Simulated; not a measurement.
# Bi2CO5, r2SCAN: a self-consistent calculation at fixed positions

Program: an electronic-structure code (development build), plane waves with its own PAW datasets. The cell is strained, with displaced atoms. It was generated, and needn't be a real material.

## Input

Lengths are in Å, energies in eV and positions fractional. Keys for the starting density, mixing and convergence are left out.

```yaml
crystal:
  lattice:
    - [0.003836, 3.818595, 0.007483]
    - [3.899416, 0.003839, -0.011059]
    - [1.971191, 1.897968, -6.687493]
  atoms:
    - { symbol: Bi, position: [0.000913, 0.001265, 0.99651] }
    - { symbol: Bi, position: [0.684913, 0.69168, 0.625891] }
    - { symbol: C, position: [0.338657, 0.335559, 0.333462] }
    - { symbol: O, position: [0.600795, 0.108205, 0.790541] }
    - { symbol: O, position: [0.111758, 0.593821, 0.798039] }
    - { symbol: O, position: [0.585316, 0.302221, 0.394095] }
    - { symbol: O, position: [0.022403, 0.30381, 0.393559] }
    - { symbol: O, position: [0.445988, 0.450124, 0.117128] }
kpoints:
  mp_grid: { grid: [5, 5, 3], shift: [0.5, 0.0, 0.0] }
magnetization:
  spin_polarized: false
scf:
  occupations: { method: fermi_dirac }
  lower_state_search: "off"
hamiltonian:
  pseudopotentials: { kind: paw }
  xc: r2scan
basis:
  ecutwfc: 500
```

## Result

- Free energy: -27909.1953 eV per cell, -3488.6494 eV per atom (its zero depends on the PAW datasets)
- Energy extrapolated to zero smearing: -27909.1861 eV per cell
- Valence electrons: 64
- k-points at the start of the run: 38
- Spin: not polarised

Electrons near each atom are the smooth valence density's integral over a sphere (radii in Å: Bi 1.40, C 1.06, O 0.95). The spheres may overlap, only waves up to 11 Å⁻¹ are summed, and the values aren't ionic charges.

| Atom | Electrons |
|---|---|
| Bi 1 | 12.51 |
| Bi 2 | 12.74 |
| C 3 | 6.82 |
| O 4 | 5.73 |
| O 5 | 5.73 |
| O 6 | 6.35 |
| O 7 | 6.29 |
| O 8 | 5.78 |

Long-wave Fourier components of the smooth valence density, as the integral over the cell of the density times exp(-iG·r), in electrons:

| h k l | d, Å | Re | Im |
|---|---|---|---|
| 0 0 1 | 6.686 | 0.50 | 6.46 |
| 0 1 1 | 3.749 | -3.47 | 5.14 |
| 0 1 0 | 3.738 | -3.62 | -4.86 |
| 1 0 0 | 3.676 | 0.05 | 6.42 |
| 1 0 1 | 3.668 | 1.02 | -6.84 |
| 0 0 2 | 3.343 | 2.20 | 3.11 |
| 0 1 2 | 2.943 | 22.6 | 2.20 |
| 0 1 -1 | 2.926 | 21.3 | -2.17 |
| 1 0 -1 | 2.905 | 12.9 | -7.77 |
| 1 0 2 | 2.894 | 13.7 | 8.31 |
| 1 1 1 | 2.731 | 10.1 | -0.41 |
| 1 -1 0 | 2.725 | 10.1 | 0.67 |
| 1 -1 -1 | 2.530 | 3.36 | 6.11 |
| 1 1 2 | 2.529 | 2.61 | -6.19 |

This state isn't known to be the ground state.
